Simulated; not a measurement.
# Rb2Na2S2, r2SCAN: a self-consistent calculation at fixed positions

Program: an electronic-structure code (development build), plane waves with its own PAW datasets. The cell is strained, with displaced atoms. It was generated, and needn't be a real material.

## Input

Lengths are in Å, energies in eV and positions fractional. Keys for the starting density, mixing and convergence are left out.

```yaml
crystal:
  lattice:
    - [4.758947, -0.009815, 0.002554]
    - [-0.009815, 4.755255, -0.01702]
    - [0.004111, -0.027396, 7.625683]
  atoms:
    - { symbol: Rb, position: [0.989507, 0.498292, 0.62939] }
    - { symbol: Rb, position: [0.508872, 0.027375, 0.336787] }
    - { symbol: Na, position: [0.017087, 0.982053, 0.003356] }
    - { symbol: Na, position: [0.527807, 0.539713, 0.988498] }
    - { symbol: S, position: [0.975659, 0.540736, 0.223407] }
    - { symbol: S, position: [0.528798, 0.008411, 0.779976] }
kpoints:
  mp_grid: { grid: [4, 4, 3], shift: [0.5, 0.5, 0.0] }
magnetization:
  spin_polarized: false
scf:
  occupations: { method: cold, width: 0.1498 }
  lower_state_search: "off"
hamiltonian:
  pseudopotentials: { kind: paw }
  xc: r2scan
basis:
  ecutwfc: 500
```

## Result

- Free energy: -11352.2671 eV per cell, -1892.0445 eV per atom (its zero depends on the PAW datasets)
- Energy extrapolated to zero smearing: -11352.2671 eV per cell
- Valence electrons: 48
- k-points at the start of the run: 24
- Spin: not polarised

Electrons near each atom are the smooth valence density's integral over a sphere (radii in Å: Rb 1.40, Na 1.40, S 1.32). The spheres may overlap, only waves up to 11 Å⁻¹ are summed, and the values aren't ionic charges.

| Atom | Electrons |
|---|---|
| Rb 1 | 7.48 |
| Rb 2 | 7.47 |
| Na 3 | 8.29 |
| Na 4 | 8.29 |
| S 5 | 5.29 |
| S 6 | 5.26 |

Long-wave Fourier components of the smooth valence density, as the integral over the cell of the density times exp(-iG·r), in electrons:

| h k l | d, Å | Re | Im |
|---|---|---|---|
| 0 0 1 | 7.625 | 9.42 | -0.57 |
| 1 0 0 | 4.759 | 0.10 | 2.84 |
| 0 1 0 | 4.755 | 0.24 | 2.57 |
| 0 1 -1 | 4.048 | 0.96 | 4.89 |
| 1 0 1 | 4.039 | -1.16 | 0.60 |
| 1 0 -1 | 4.035 | -0.73 | 0.06 |
| 0 1 1 | 4.022 | 1.64 | 1.72 |
| 0 0 2 | 3.813 | 4.34 | 0.29 |
| 1 -1 0 | 3.371 | -2.02 | -2.71 |
| 1 1 0 | 3.357 | -2.49 | -1.03 |
| 1 -1 1 | 3.090 | 15.8 | 0.03 |
| 1 1 -1 | 3.077 | 16.1 | -3.69 |
| 1 -1 -1 | 3.076 | 19.3 | -1.35 |
| 1 1 1 | 3.067 | 17.9 | -1.99 |

This state isn't known to be the ground state.
